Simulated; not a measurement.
# Nb2In2, PBEsol: a self-consistent calculation at fixed positions

Program: an electronic-structure code (development build), plane waves with its own PAW datasets. The cell is a known structure type with other elements put in, at an estimated volume. It was generated, and needn't be a real material.

## Input

Lengths are in Å, energies in eV and positions fractional. Keys for the starting density, mixing and convergence are left out.

```yaml
crystal:
  lattice:
    - [5.10143631, 0.0, 0.0]
    - [0.0, 3.1818936, 0.0]
    - [0.0, 0.0, 5.43851511]
  atoms:
    - { symbol: Nb, position: [0.25, 0.0, 0.182], spin: 1, spin_axis: [-0.22803, -0.01798, 0.97349] }
    - { symbol: Nb, position: [0.75, 0.0, 0.818], spin: 1, spin_axis: [-0.16054, -0.7589, -0.6311] }
    - { symbol: In, position: [0.25, 0.5, 0.672] }
    - { symbol: In, position: [0.75, 0.5, 0.328] }
kpoints:
  mp_grid: { grid: [4, 6, 4], shift: [0.0, 0.5, 0.5] }
magnetization:
  noncollinear: true
  spin_orbit: false
scf:
  occupations: { method: fermi_dirac }
hamiltonian:
  pseudopotentials: { kind: paw }
  xc: pbesol
basis:
  ecutwfc: 420
```

## Result

- Free energy: -20040.5597 eV per cell, -5010.1399 eV per atom (its zero depends on the PAW datasets)
- Energy extrapolated to zero smearing: -20040.5052 eV per cell
- Valence electrons: 52
- k-points at the start of the run: 18
- Spin: spinor wavefunctions, with every site's spin moment under 0.01 μB

Electrons near each atom are the smooth valence density's integral over a sphere (radii in Å: Nb 1.40, In 1.40). The spheres may overlap, only waves up to 11 Å⁻¹ are summed, and the values aren't ionic charges.

| Atom | Electrons |
|---|---|
| Nb 1 | 11.09 |
| Nb 2 | 11.09 |
| In 3 | 11.54 |
| In 4 | 11.54 |

Long-wave Fourier components of the smooth valence density, as its integral over the cell times exp(-iG·r), in electrons:

| h k l | d, Å | Re | Im |
|---|---|---|---|
| 0 0 1 | 5.439 | -1.43 | 0.00 |
| 1 0 1 | 3.721 | 0.64 | 0.00 |
| 1 0 -1 | 3.721 | -0.64 | 0.00 |
| 0 1 0 | 3.182 | -1.58 | 0.00 |
| 0 1 1 | 2.746 | 11.6 | 0.00 |
| 0 1 -1 | 2.746 | 11.6 | 0.00 |
| 0 0 2 | 2.719 | -15.5 | 0.00 |
| 2 0 0 | 2.551 | -23.7 | 0.00 |
| 1 1 1 | 2.418 | -19.8 | 0.00 |
| 1 1 -1 | 2.418 | 19.8 | 0.00 |
| 1 -1 1 | 2.418 | -19.8 | 0.00 |
| 1 -1 -1 | 2.418 | 19.8 | 0.00 |
| 1 0 2 | 2.400 | -17.5 | 0.00 |
| 1 0 -2 | 2.400 | 17.5 | 0.00 |

This state isn't known to be the ground state.
